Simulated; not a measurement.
# Te4Cu2Ag2NiMn3N, PBE: a self-consistent calculation at fixed positions

Program: an electronic-structure code (development build), plane waves with its own PAW datasets. The cell is a stack of two films. It was generated, and needn't be a real material.

## Input

Lengths are in Å, energies in eV and positions fractional. Keys for the starting density, mixing and convergence are left out.

```yaml
crystal:
  lattice:
    - [3.52347, -0.027965, 0.015061]
    - [0.049378, -6.325867, -0.063381]
    - [0.047664, 0.113598, 11.14317]
  atoms:
    - { symbol: Te, position: [0.957137, 0.054529, 0.100795] }
    - { symbol: Te, position: [0.922626, 0.065653, 0.428613] }
    - { symbol: Cu, position: [0.90041, 0.776417, 0.286245], spin: 1.0 }
    - { symbol: Cu, position: [0.000596, 0.80756, 0.627304], spin: -1.0 }
    - { symbol: Ag, position: [0.416781, 0.751142, 0.09249] }
    - { symbol: Ag, position: [0.421012, 0.713662, 0.455574] }
    - { symbol: Te, position: [0.397032, 0.464789, 0.261925] }
    - { symbol: Te, position: [0.367291, 0.502766, 0.625752] }
    - { symbol: Ni, position: [0.889079, 0.124725, 0.78792], spin: 2.0 }
    - { symbol: Mn, position: [0.375122, 0.876422, 0.913323], spin: -4.5 }
    - { symbol: Mn, position: [0.915811, 0.621547, 0.775452], spin: 4.5 }
    - { symbol: Mn, position: [0.396885, 0.373039, 0.886962], spin: -4.5 }
    - { symbol: "N", position: [0.384254, 0.614119, 0.783542] }
kpoints:
  mp_grid: { grid: [5, 3, 2], shift: [0.5, 0.5, 0.0] }
magnetization:
  spin_polarized: true
scf:
  occupations: { method: gaussian, width: 0.035 }
hamiltonian:
  pseudopotentials: { kind: paw }
  xc: pbe
basis:
  ecutwfc: 420
```

## Result

- Free energy: -74261.7640 eV per cell, -5712.4434 eV per atom (its zero depends on the PAW datasets)
- Energy extrapolated to zero smearing: -74261.7619 eV per cell
- Valence electrons: 208
- k-points at the start of the run: 16
- Spin: collinear

Electrons near each atom are the smooth valence density's integral over a sphere (radii in Å: Te 1.40, Cu 1.40, Ag 1.40, Ni 1.38, Mn 1.40, N 1.02). The spheres may overlap, only waves up to 11 Å⁻¹ are summed, and the values aren't ionic charges. The spin moments are the program's own, from other spheres that don't overlap.

| Atom | Electrons | Spin moment, μB |
|---|---|---|
| Te 1 | 14.18 | 0.06 |
| Te 2 | 14.13 | 0.00 |
| Cu 3 | 18.83 | 0.00 |
| Cu 4 | 19.12 | 0.09 |
| Ag 5 | 18.51 | -0.07 |
| Ag 6 | 18.53 | 0.00 |
| Te 7 | 14.19 | -0.02 |
| Te 8 | 14.78 | 0.00 |
| Ni 9 | 17.27 | -0.67 |
| Mn 10 | 14.48 | -3.30 |
| Mn 11 | 16.25 | 1.68 |
| Mn 12 | 14.34 | -3.07 |
| N 13 | 5.49 | 0.03 |

Long-wave Fourier components of the smooth valence density, as its integral over the cell times exp(-iG·r), in electrons:

| h k l | d, Å | Re | Im |
|---|---|---|---|
| 0 0 1 | 11.141 | -1.86 | 13.2 |
| 0 1 0 | 6.324 | 2.73 | 55.2 |
| 0 0 2 | 5.571 | -19.6 | 8.58 |
| 0 1 -1 | 5.549 | -1.51 | -6.40 |
| 0 1 1 | 5.453 | 21.0 | -24.5 |
| 0 1 -2 | 4.223 | 3.33 | 2.25 |
| 0 1 2 | 4.139 | 37.3 | 5.55 |
| 0 0 3 | 3.714 | -10.4 | -7.91 |
| 1 0 0 | 3.523 | 9.14 | -13.2 |
| 1 0 1 | 3.368 | -13.8 | 2.99 |
| 1 0 -1 | 3.351 | -18.7 | -16.7 |
| 0 1 -3 | 3.231 | -1.34 | 39.4 |
| 0 1 3 | 3.174 | -7.88 | -7.39 |
| 0 2 0 | 3.162 | -16.3 | -7.26 |

This state isn't known to be the ground state.
